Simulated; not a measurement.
# Na4Fe4F12, PBEsol: a self-consistent calculation at fixed positions

Program: an electronic-structure code (development build), plane waves with its own PAW datasets. The cell is strained, with displaced atoms. It was generated, and needn't be a real material.

## Input

Lengths are in Å, energies in eV and positions fractional. Keys for the starting density, mixing and convergence are left out.

```yaml
crystal:
  lattice:
    - [6.16523, -0.006269, -0.008436]
    - [1.546406, -5.017479, 0.008478]
    - [3.092642, 0.012336, -7.32248]
  atoms:
    - { symbol: Na, position: [0.486742, 0.521514, 0.751971] }
    - { symbol: Na, position: [0.951869, 0.524184, 0.734845] }
    - { symbol: Na, position: [0.025717, 0.422153, 0.248585] }
    - { symbol: Na, position: [0.525611, 0.481296, 0.240733] }
    - { symbol: Fe, position: [0.027785, 0.016154, 0.965168], spin: 4.0 }
    - { symbol: Fe, position: [0.519966, 0.033321, 0.002649], spin: 4.0 }
    - { symbol: Fe, position: [0.289352, 0.97847, 0.472918], spin: 4.0 }
    - { symbol: Fe, position: [0.780585, 0.00262, 0.483339], spin: 4.0 }
    - { symbol: F, position: [0.184306, 0.796953, 0.747338] }
    - { symbol: F, position: [0.676824, 0.802681, 0.761606] }
    - { symbol: F, position: [0.312743, 0.209644, 0.256703] }
    - { symbol: F, position: [0.849618, 0.167549, 0.253774] }
    - { symbol: F, position: [0.274577, 0.762403, 0.056471] }
    - { symbol: F, position: [0.764926, 0.722983, 0.075988] }
    - { symbol: F, position: [0.456348, 0.27058, 0.540001] }
    - { symbol: F, position: [0.897314, 0.257678, 0.53287] }
    - { symbol: F, position: [0.216642, 0.262858, 0.957777] }
    - { symbol: F, position: [0.71578, 0.278279, 0.909864] }
    - { symbol: F, position: [0.045681, 0.761605, 0.472494] }
    - { symbol: F, position: [0.599372, 0.736086, 0.428209] }
kpoints:
  mp_grid: { grid: [4, 4, 3], shift: [0.5, 0.0, 0.5] }
magnetization:
  spin_polarized: true
scf:
  occupations: { method: fermi_dirac }
hamiltonian:
  pseudopotentials: { kind: paw }
  xc: pbesol
basis:
  ecutwfc: 420
```

## Result

- Free energy: -33311.0231 eV per cell, -1665.5512 eV per atom (its zero depends on the PAW datasets)
- Energy extrapolated to zero smearing: -33310.8274 eV per cell
- Valence electrons: 184
- k-points at the start of the run: 24
- Spin: collinear
- Total spin moment of the cell: about 16.0 μB

Electrons near each atom are the smooth valence density's integral over a sphere (radii in Å: Na 1.40, Fe 1.40, F 0.96). The spheres may overlap, only waves up to 11 Å⁻¹ are summed, and the values aren't ionic charges. The spin moments are the program's own, from other spheres that don't overlap.

| Atom | Electrons | Spin moment, μB |
|---|---|---|
| Na 1 | 8.64 | 0.00 |
| Na 2 | 8.87 | 0.00 |
| Na 3 | 9.18 | 0.00 |
| Na 4 | 8.51 | 0.00 |
| Fe 5 | 15.51 | 3.24 |
| Fe 6 | 15.57 | 3.27 |
| Fe 7 | 15.53 | 3.11 |
| Fe 8 | 16.62 | 3.22 |
| F 9 | 6.74 | 0.09 |
| F 10 | 6.75 | 0.07 |
| F 11 | 6.79 | 0.09 |
| F 12 | 6.78 | 0.10 |
| F 13 | 6.69 | 0.09 |
| F 14 | 6.68 | 0.08 |
| F 15 | 6.71 | 0.09 |
| F 16 | 6.76 | 0.10 |
| F 17 | 6.73 | 0.10 |
| F 18 | 6.73 | 0.09 |
| F 19 | 6.81 | 0.13 |
| F 20 | 6.73 | 0.10 |

Long-wave Fourier components of the smooth valence density, as its integral over the cell times exp(-iG·r), in electrons:

| h k l | d, Å | Re | Im |
|---|---|---|---|
| 0 0 1 | 7.318 | -1.54 | -2.20 |
| 1 0 1 | 5.471 | -4.41 | -3.30 |
| 1 0 0 | 5.457 | -0.74 | 4.54 |
| 0 1 0 | 5.016 | 29.7 | -4.41 |
| 1 1 0 | 4.335 | 3.44 | -4.71 |
| 1 1 1 | 4.333 | -6.50 | 3.32 |
| 0 1 -1 | 4.146 | 11.8 | -1.32 |
| 0 1 1 | 4.129 | -13.7 | -7.34 |
| 1 0 2 | 3.764 | -1.10 | 0.67 |
| 1 0 -1 | 3.750 | 0.77 | -6.44 |
| 0 0 2 | 3.659 | 30.8 | 11.9 |
| 1 1 -1 | 3.324 | 0.43 | -9.04 |
| 1 1 2 | 3.321 | 5.24 | 11.5 |
| 1 -1 1 | 3.278 | 9.22 | -4.05 |

This state isn't known to be the ground state.
